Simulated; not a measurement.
# Fe2O5Sr3Ti2, PBE: a self-consistent calculation at fixed positions

Program: an electronic-structure code (development build), plane waves with its own PAW datasets. The cell is a known structure type with other elements put in, then strained and with its atoms displaced. It was generated, and needn't be a real material.

## Input

Lengths are in Å, energies in eV and positions fractional. Keys for the starting density, mixing and convergence are left out.

```yaml
crystal:
  lattice:
    - [0.050862, 3.711231, 0.004863]
    - [3.611451, 0.050862, -0.032656]
    - [1.936088, 1.865421, -12.204007]
  atoms:
    - { symbol: Fe, position: [0.428885, 0.393434, 0.16038] }
    - { symbol: Fe, position: [0.585663, 0.596735, 0.850725] }
    - { symbol: O, position: [0.094171, 0.532605, 0.827628] }
    - { symbol: O, position: [0.569039, 0.058174, 0.845669] }
    - { symbol: O, position: [0.937533, 0.399294, 0.165419] }
    - { symbol: O, position: [0.409809, 0.930577, 0.174418] }
    - { symbol: Sr, position: [0.153984, 0.140097, 0.718952] }
    - { symbol: Sr, position: [0.83058, 0.860354, 0.300556] }
    - { symbol: Ti, position: [0.281703, 0.294967, 0.390758] }
    - { symbol: Ti, position: [0.712793, 0.713048, 0.5985] }
    - { symbol: Sr, position: [0.012309, 0.011026, 0.000321] }
    - { symbol: O, position: [0.46119, 0.510025, 0.989491] }
kpoints:
  mp_grid: { grid: [5, 5, 2], shift: [0.0, 0.5, 0.0] }
magnetization:
  spin_polarized: false
scf:
  occupations: { method: fermi_dirac }
  lower_state_search: "off"
hamiltonian:
  pseudopotentials: { kind: paw }
  xc: pbe
basis:
  ecutwfc: 420
```

## Result

- Free energy: -27425.4518 eV per cell, -2285.4543 eV per atom (its zero depends on the PAW datasets)
- Energy extrapolated to zero smearing: -27425.1617 eV per cell
- Valence electrons: 116
- k-points at the start of the run: 26
- Spin: not polarised

Electrons near each atom are the smooth valence density's integral over a sphere (radii in Å: Fe 1.40, O 0.95, Sr 1.40, Ti 1.40). The spheres may overlap, only waves up to 11 Å⁻¹ are summed, and the values aren't ionic charges.

| Atom | Electrons |
|---|---|
| Fe 1 | 17.45 |
| Fe 2 | 17.99 |
| O 3 | 5.80 |
| O 4 | 5.86 |
| O 5 | 5.77 |
| O 6 | 5.84 |
| Sr 7 | 8.57 |
| Sr 8 | 8.50 |
| Ti 9 | 10.75 |
| Ti 10 | 10.62 |
| Sr 11 | 8.20 |
| O 12 | 5.79 |

Long-wave Fourier components of the smooth valence density, as its integral over the cell times exp(-iG·r), in electrons:

| h k l | d, Å | Re | Im |
|---|---|---|---|
| 0 0 1 | 12.189 | 21.5 | -0.83 |
| 0 0 2 | 6.094 | -16.6 | 3.94 |
| 0 0 3 | 4.063 | -19.2 | 3.94 |
| 1 0 0 | 3.670 | -18.6 | -1.89 |
| 1 0 1 | 3.666 | -20.4 | -1.30 |
| 0 1 1 | 3.580 | -22.3 | -2.78 |
| 0 1 0 | 3.562 | -15.9 | -2.28 |
| 1 0 -1 | 3.379 | -0.14 | -2.62 |
| 1 0 2 | 3.371 | 2.16 | 0.01 |
| 0 1 2 | 3.321 | -1.59 | 1.73 |
| 0 1 -1 | 3.278 | 4.75 | -1.03 |
| 0 0 4 | 3.047 | -23.8 | 1.44 |
| 1 0 -2 | 2.957 | 2.30 | 2.78 |
| 1 0 3 | 2.948 | 0.55 | -6.90 |

This state isn't known to be the ground state.
